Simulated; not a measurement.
# In2Co3S2, a composed functional: a self-consistent calculation at fixed positions

Program: an electronic-structure code (development build), plane waves with its own PAW datasets. The cell is disordered. It was generated, and needn't be a real material.

## Input

Lengths are in Å, energies in eV and positions fractional. Keys for the starting density, mixing and convergence are left out.

```yaml
crystal:
  lattice:
    - [5.241271, 0.016136, 0.687646]
    - [0.347045, 5.227374, -0.210778]
    - [-0.393032, -0.416014, 4.256424]
  atoms:
    - { symbol: In, position: [0.809357, 0.051423, 0.234329] }
    - { symbol: Co, position: [0.504744, 0.125932, 0.757117] }
    - { symbol: Co, position: [0.169054, 0.520845, 0.740822] }
    - { symbol: Co, position: [0.710638, 0.54497, 0.517333] }
    - { symbol: S, position: [0.211792, 0.293734, 0.202669] }
    - { symbol: S, position: [0.065624, 0.983557, 0.714696] }
    - { symbol: In, position: [0.353842, 0.811914, 0.233294] }
kpoints:
  mp_grid: { grid: [4, 4, 4], shift: [0.0, 0.0, 0.5] }
magnetization:
  spin_polarized: false
scf:
  occupations: { method: fermi_dirac }
  lower_state_search: "off"
hamiltonian:
  pseudopotentials: { kind: paw }
  xc: { exchange: { rpw86: 0.45, b88: 0.55 }, correlation: lda }
basis:
  ecutwfc: 420
```

## Result

- Free energy: -28734.5859 eV per cell, -4104.9408 eV per atom (its zero depends on the PAW datasets)
- Energy extrapolated to zero smearing: -28734.4011 eV per cell
- Valence electrons: 89
- k-points at the start of the run: 32
- Spin: not polarised

Electrons near each atom are the smooth valence density's integral over a sphere (radii in Å: In 1.40, Co 1.39, S 1.32). The spheres may overlap, only waves up to 11 Å⁻¹ are summed, and the values aren't ionic charges.

| Atom | Electrons |
|---|---|
| In 1 | 11.71 |
| Co 2 | 16.55 |
| Co 3 | 16.53 |
| Co 4 | 16.24 |
| S 5 | 5.50 |
| S 6 | 5.53 |
| In 7 | 11.63 |

Long-wave Fourier components of the smooth valence density, as its integral over the cell times exp(-iG·r), in electrons:

| h k l | d, Å | Re | Im |
|---|---|---|---|
| 1 0 0 | 5.270 | -8.93 | -2.87 |
| 0 1 0 | 5.177 | -1.83 | -2.13 |
| 0 0 1 | 4.246 | -12.4 | 11.5 |
| 1 1 0 | 3.829 | -4.99 | 7.44 |
| 1 -1 0 | 3.571 | -13.3 | 0.66 |
| 0 1 -1 | 3.545 | 5.09 | 7.88 |
| 1 0 1 | 3.386 | 11.0 | -15.8 |
| 1 0 -1 | 3.232 | -7.56 | -9.34 |
| 0 1 1 | 3.072 | 22.4 | -16.2 |
| 1 1 -1 | 2.953 | 19.2 | 29.1 |
| 1 -1 1 | 2.931 | 4.69 | 2.31 |
| 1 1 1 | 2.746 | -18.7 | -4.51 |
| 2 0 0 | 2.635 | -11.8 | -7.84 |
| 0 2 0 | 2.588 | 21.7 | -18.8 |

This state isn't known to be the ground state.
